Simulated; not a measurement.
# Nb4Br16Se4Al2Cd, r2SCAN: a self-consistent calculation at fixed positions

Program: an electronic-structure code (development build), plane waves with its own PAW datasets. The cell is a stack of two films. It was generated, and needn't be a real material.

## Input

Lengths are in Å, energies in eV and positions fractional. Keys for the starting density, mixing and convergence are left out.

```yaml
crystal:
  lattice:
    - [6.54133, 0.02668, -0.046389]
    - [3.18416, 6.22026, 0.005936]
    - [-0.135944, 0.088503, 19.396836]
  atoms:
    - { symbol: Nb, position: [0.590753, 0.476784, 0.041924] }
    - { symbol: Nb, position: [0.495683, 0.014429, 0.416872] }
    - { symbol: Nb, position: [0.620632, 0.007989, 0.050717] }
    - { symbol: Nb, position: [0.533853, 0.596197, 0.419107] }
    - { symbol: Br, position: [0.457499, 0.357486, 0.149107] }
    - { symbol: Br, position: [0.35058, 0.888512, 0.515932] }
    - { symbol: Br, position: [0.716701, 0.726055, 0.319587] }
    - { symbol: Br, position: [0.641167, 0.22435, 0.685897] }
    - { symbol: Br, position: [0.208251, 0.183734, 0.310711] }
    - { symbol: Br, position: [0.14064, 0.738483, 0.682073] }
    - { symbol: Br, position: [0.934123, 0.342656, 0.126676] }
    - { symbol: Br, position: [0.779333, 0.933915, 0.496156] }
    - { symbol: Br, position: [0.905517, 0.850422, 0.121124] }
    - { symbol: Br, position: [0.817157, 0.410635, 0.507843] }
    - { symbol: Br, position: [0.218409, 0.6656, 0.318662] }
    - { symbol: Br, position: [0.128304, 0.201212, 0.677638] }
    - { symbol: Br, position: [0.41601, 0.869525, 0.127308] }
    - { symbol: Br, position: [0.357116, 0.352083, 0.487486] }
    - { symbol: Br, position: [0.690662, 0.174818, 0.344226] }
    - { symbol: Br, position: [0.651835, 0.733498, 0.699695] }
    - { symbol: Se, position: [0.042272, 0.671299, 0.77546] }
    - { symbol: Se, position: [0.679172, 0.317449, 0.823412] }
    - { symbol: Se, position: [0.327364, 0.900387, 0.88554] }
    - { symbol: Se, position: [0.998193, 0.561653, 0.946083] }
    - { symbol: Al, position: [0.779526, 0.586519, 0.849585] }
    - { symbol: Al, position: [0.101836, 0.987781, 0.808083] }
    - { symbol: Cd, position: [0.43648, 0.241168, 0.917763] }
kpoints:
  mp_grid: { grid: [3, 3, 1], shift: [0.0, 0.5, 0.0] }
magnetization:
  spin_polarized: false
scf:
  occupations: { method: fermi_dirac }
  lower_state_search: "off"
hamiltonian:
  pseudopotentials: { kind: paw }
  xc: r2scan
basis:
  ecutwfc: 500
```

## Result

- Free energy: -94207.9354 eV per cell, -3489.1828 eV per atom (its zero depends on the PAW datasets)
- Energy extrapolated to zero smearing: -94207.7096 eV per cell
- Valence electrons: 254
- k-points at the start of the run: 5
- Spin: not polarised

Electrons near each atom are the smooth valence density's integral over a sphere (radii in Å: Nb 1.40, Br 1.40, Se 1.40, Al 1.40, Cd 1.40). The spheres may overlap, only waves up to 11 Å⁻¹ are summed, and the values aren't ionic charges.

| Atom | Electrons |
|---|---|
| Nb 1 | 10.96 |
| Nb 2 | 11.54 |
| Nb 3 | 11.40 |
| Nb 4 | 11.11 |
| Br 5 | 6.09 |
| Br 6 | 6.20 |
| Br 7 | 6.11 |
| Br 8 | 5.92 |
| Br 9 | 6.09 |
| Br 10 | 6.37 |
| Br 11 | 6.08 |
| Br 12 | 6.31 |
| Br 13 | 6.37 |
| Br 14 | 6.14 |
| Br 15 | 6.06 |
| Br 16 | 5.94 |
| Br 17 | 6.14 |
| Br 18 | 6.21 |
| Br 19 | 6.18 |
| Br 20 | 6.03 |
| Se 21 | 15.41 |
| Se 22 | 15.06 |
| Se 23 | 15.26 |
| Se 24 | 15.02 |
| Al 25 | 2.10 |
| Al 26 | 2.40 |
| Cd 27 | 18.68 |

Long-wave Fourier components of the smooth valence density, as its integral over the cell times exp(-iG·r), in electrons:

| h k l | d, Å | Re | Im |
|---|---|---|---|
| 0 0 1 | 19.395 | 26.8 | 21.3 |
| 0 0 2 | 9.697 | 19.7 | 45.4 |
| 0 0 3 | 6.465 | -7.73 | -29.1 |
| 0 1 0 | 6.207 | -6.57 | -2.24 |
| 0 1 1 | 5.928 | -10.1 | -19.5 |
| 0 1 -1 | 5.896 | -10.7 | -2.48 |
| 1 0 0 | 5.810 | -40.5 | 8.61 |
| 1 1 0 | 5.763 | -10.8 | 16.3 |
| 1 0 -1 | 5.591 | -6.45 | -18.2 |
| 1 0 1 | 5.540 | 7.14 | 17.8 |
| 1 1 -1 | 5.537 | 4.45 | 9.49 |
| 1 1 1 | 5.513 | -16.4 | 23.0 |
| 0 1 2 | 5.250 | 5.89 | -12.8 |
| 0 1 -2 | 5.206 | -1.52 | -5.58 |

This state isn't known to be the ground state.
